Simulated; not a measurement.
# Rh3BYb, r2SCAN: a self-consistent calculation at fixed positions

Program: an electronic-structure code (development build), plane waves with its own PAW datasets. The cell is a known structure type with other elements put in, at an estimated volume. It was generated, and needn't be a real material.

## Input

Lengths are in Å, energies in eV and positions fractional. Keys for the starting density, mixing and convergence are left out.

```yaml
crystal:
  lattice:
    - [4.14576, 0.0, 0.0]
    - [0.0, 4.14576, 0.0]
    - [0.0, 0.0, 4.14576]
  atoms:
    - { symbol: Rh, position: [0.0, 0.5, 0.5] }
    - { symbol: Rh, position: [0.5, 0.0, 0.5] }
    - { symbol: Rh, position: [0.5, 0.5, 0.0] }
    - { symbol: B, position: [0.5, 0.5, 0.5] }
    - { symbol: Yb, position: [0.0, 0.0, 0.0] }
kpoints:
  mp_grid: { grid: [4, 4, 4], shift: [0.5, 0.5, 0.5] }
magnetization:
  spin_polarized: false
scf:
  occupations: { method: fermi_dirac }
  lower_state_search: standard
hamiltonian:
  pseudopotentials: { kind: paw }
  xc: r2scan
basis:
  ecutwfc: 500
```

## Result

- Free energy: -33211.5906 eV per cell, -6642.3181 eV per atom (its zero depends on the PAW datasets)
- Energy extrapolated to zero smearing: -33211.4448 eV per cell
- Valence electrons: 78
- k-points at the start of the run: 4
- Spin: not polarised

Electrons near each atom are the smooth valence density's integral over a sphere (radii in Å: Rh 1.40, B 1.15, Yb 1.40). The spheres may overlap, only waves up to 11 Å⁻¹ are summed, and the values aren't ionic charges.

| Atom | Electrons |
|---|---|
| Rh 1 | 16.53 |
| Rh 2 | 16.53 |
| Rh 3 | 16.53 |
| B 4 | 3.52 |
| Yb 5 | 22.15 |

Long-wave Fourier components of the smooth valence density, as its integral over the cell times exp(-iG·r), in electrons:

| h k l | d, Å | Re | Im |
|---|---|---|---|
| 0 0 1 | 4.146 | 4.03 | 0.00 |
| 0 1 0 | 4.146 | 4.03 | 0.00 |
| 1 0 0 | 4.146 | 4.03 | 0.00 |
| 0 1 1 | 2.932 | 6.94 | 0.00 |
| 0 1 -1 | 2.932 | 6.94 | 0.00 |
| 1 0 1 | 2.932 | 6.94 | 0.00 |
| 1 0 -1 | 2.932 | 6.94 | 0.00 |
| 1 1 0 | 2.932 | 6.94 | 0.00 |
| 1 -1 0 | 2.932 | 6.94 | 0.00 |
| 1 1 1 | 2.394 | 38.6 | 0.00 |
| 1 1 -1 | 2.394 | 38.6 | 0.00 |
| 1 -1 1 | 2.394 | 38.6 | 0.00 |
| 1 -1 -1 | 2.394 | 38.6 | 0.00 |
| 0 0 2 | 2.073 | 33.9 | 0.00 |

This state isn't known to be the ground state.
